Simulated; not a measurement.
# Ir2Ag5Se4, PBE: a self-consistent calculation at fixed positions

Program: an electronic-structure code (development build), plane waves with its own PAW datasets. The cell is a crystal's, with a point defect. It was generated, and needn't be a real material.

## Input

Lengths are in Å, energies in eV and positions fractional. Keys for the starting density, mixing and convergence are left out.

```yaml
crystal:
  lattice:
    - [-0.086342, 4.006216, 0.065963]
    - [7.351322, -2.165857, 0.085427]
    - [2.934554, -0.192731, -7.609656]
  atoms:
    - { symbol: Ir, position: [0.075182, 0.240211, 0.959695] }
    - { symbol: Ir, position: [0.790233, 0.732702, 0.043815] }
    - { symbol: Ag, position: [0.588588, 0.167445, 0.377853] }
    - { symbol: Ag, position: [0.396785, 0.818932, 0.637442] }
    - { symbol: Se, position: [0.51425, 0.05529, 0.750293] }
    - { symbol: Se, position: [0.416469, 0.948061, 0.248213] }
    - { symbol: Ag, position: [0.111011, 0.1435, 0.605127] }
    - { symbol: Ag, position: [0.94385, 0.864932, 0.393453] }
    - { symbol: Se, position: [0.176193, 0.434874, 0.288762] }
    - { symbol: Se, position: [0.78533, 0.613557, 0.694617] }
    - { symbol: Ag, position: [0.628229, 0.367065, 0.577305] }
kpoints:
  mp_grid: { grid: [5, 3, 3], shift: [0.0, 0.5, 0.5] }
magnetization:
  spin_polarized: false
scf:
  occupations: { method: fermi_dirac }
  lower_state_search: "off"
hamiltonian:
  pseudopotentials: { kind: paw }
  xc: pbe
basis:
  ecutwfc: 420
```

## Result

- Free energy: -83682.1811 eV per cell, -7607.4710 eV per atom (its zero depends on the PAW datasets)
- Energy extrapolated to zero smearing: -83681.9332 eV per cell
- Valence electrons: 193
- k-points at the start of the run: 23
- Spin: not polarised

Electrons near each atom are the smooth valence density's integral over a sphere (radii in Å: Ir 1.40, Ag 1.40, Se 1.40). The spheres may overlap, only waves up to 11 Å⁻¹ are summed, and the values aren't ionic charges.

| Atom | Electrons |
|---|---|
| Ir 1 | 15.34 |
| Ir 2 | 15.34 |
| Ag 3 | 18.56 |
| Ag 4 | 18.57 |
| Se 5 | 15.92 |
| Se 6 | 15.65 |
| Ag 7 | 18.91 |
| Ag 8 | 18.63 |
| Se 9 | 14.86 |
| Se 10 | 15.29 |
| Ag 11 | 18.76 |

Long-wave Fourier components of the smooth valence density, as its integral over the cell times exp(-iG·r), in electrons:

| h k l | d, Å | Re | Im |
|---|---|---|---|
| 0 0 1 | 7.653 | -46.0 | 8.47 |
| 0 1 0 | 6.859 | 28.9 | -9.36 |
| 0 1 1 | 6.295 | -8.57 | 7.26 |
| 0 1 -1 | 4.410 | -12.6 | 12.3 |
| 0 1 2 | 3.973 | 6.72 | 0.52 |
| 1 -1 0 | 3.872 | -1.13 | -16.7 |
| 0 0 2 | 3.826 | -11.0 | -14.6 |
| 1 0 0 | 3.812 | -10.3 | 7.09 |
| 1 -1 -1 | 3.651 | 1.80 | 18.4 |
| 0 2 1 | 3.630 | 20.2 | -22.7 |
| 1 0 1 | 3.502 | 7.14 | -9.98 |
| 0 2 0 | 3.430 | -16.1 | 5.28 |
| 1 0 -1 | 3.329 | 23.7 | 7.32 |
| 1 -1 1 | 3.288 | 19.9 | 25.1 |

This state isn't known to be the ground state.
